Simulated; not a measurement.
# Pb2Ti2O6, r2SCAN +U: a self-consistent calculation at fixed positions

Program: an electronic-structure code (development build), plane waves with its own PAW datasets. The cell matches entry 2107524 of the Crystallography Open Database, at 1.036 times its volume per atom.

## Input

Lengths are in Å, energies in eV and positions fractional. Keys for the starting density, mixing and convergence are left out.

```yaml
crystal:
  lattice:
    - [3.96765015, 3.96765015, 0.0]
    - [3.96765015, -3.96765015, 0.0]
    - [0.0, 0.0, 4.15120367]
  atoms:
    - { symbol: Pb, position: [0.0, 0.0, 0.0] }
    - { symbol: Pb, position: [0.5, 0.5, 0.0] }
    - { symbol: Ti, position: [0.0, 0.5, 0.5325] }
    - { symbol: Ti, position: [0.5, 0.0, 0.5325] }
    - { symbol: O, position: [0.0, 0.5, 0.096] }
    - { symbol: O, position: [0.5, 0.0, 0.096] }
    - { symbol: O, position: [0.25, 0.25, 0.596] }
    - { symbol: O, position: [0.75, 0.75, 0.596] }
    - { symbol: O, position: [0.25, 0.75, 0.596] }
    - { symbol: O, position: [0.75, 0.25, 0.596] }
kpoints:
  mp_grid: { grid: [3, 3, 4], shift: [0.5, 0.5, 0.0] }
magnetization:
  spin_polarized: true
scf:
  occupations: { method: fermi_dirac }
hamiltonian:
  pseudopotentials: { kind: paw }
  xc: r2scan
  hubbard:
    projectors: all-electron-ortho-atomic
    sites: [{ species: Ti, l: d, u_eff: 2.98 }]
basis:
  ecutwfc: 500
```

## Result

- Free energy: -32266.6301 eV per cell, -3226.6630 eV per atom (its zero depends on the PAW datasets)
- Energy extrapolated to zero smearing: -32266.6301 eV per cell
- Valence electrons: 88
- k-points at the start of the run: 9
- Spin: collinear, with every site's spin moment under 0.01 μB

Electrons near each atom are the smooth valence density's integral over a sphere (radii in Å: Pb 1.40, Ti 1.40, O 0.95). The spheres may overlap, only waves up to 11 Å⁻¹ are summed, and the values aren't ionic charges.

| Atom | Electrons |
|---|---|
| Pb 1 | 11.77 |
| Pb 2 | 11.77 |
| Ti 3 | 11.66 |
| Ti 4 | 11.66 |
| O 5 | 5.72 |
| O 6 | 5.72 |
| O 7 | 5.73 |
| O 8 | 5.73 |
| O 9 | 5.73 |
| O 10 | 5.73 |

Long-wave Fourier components of the smooth valence density, as its integral over the cell times exp(-iG·r), in electrons:

| h k l | d, Å | Re | Im |
|---|---|---|---|
| 0 0 1 | 4.151 | -6.43 | 9.35 |
| 1 1 0 | 3.968 | -8.57 | 0.00 |
| 1 -1 0 | 3.968 | -8.57 | 0.00 |
| 1 1 1 | 2.868 | 20.4 | 2.23 |
| 1 1 -1 | 2.868 | 20.4 | -2.23 |
| 1 -1 1 | 2.868 | 20.4 | 2.23 |
| 1 -1 -1 | 2.868 | 20.4 | -2.23 |
| 0 2 0 | 2.806 | 18.6 | 0.00 |
| 2 0 0 | 2.806 | 18.6 | 0.00 |
| 0 2 1 | 2.325 | 18.0 | -10.3 |
| 0 2 -1 | 2.325 | 18.0 | 10.3 |
| 2 0 1 | 2.325 | 18.0 | -10.3 |
| 2 0 -1 | 2.325 | 18.0 | 10.3 |
| 0 0 2 | 2.076 | 25.1 | -22.0 |

This state isn't known to be the ground state.
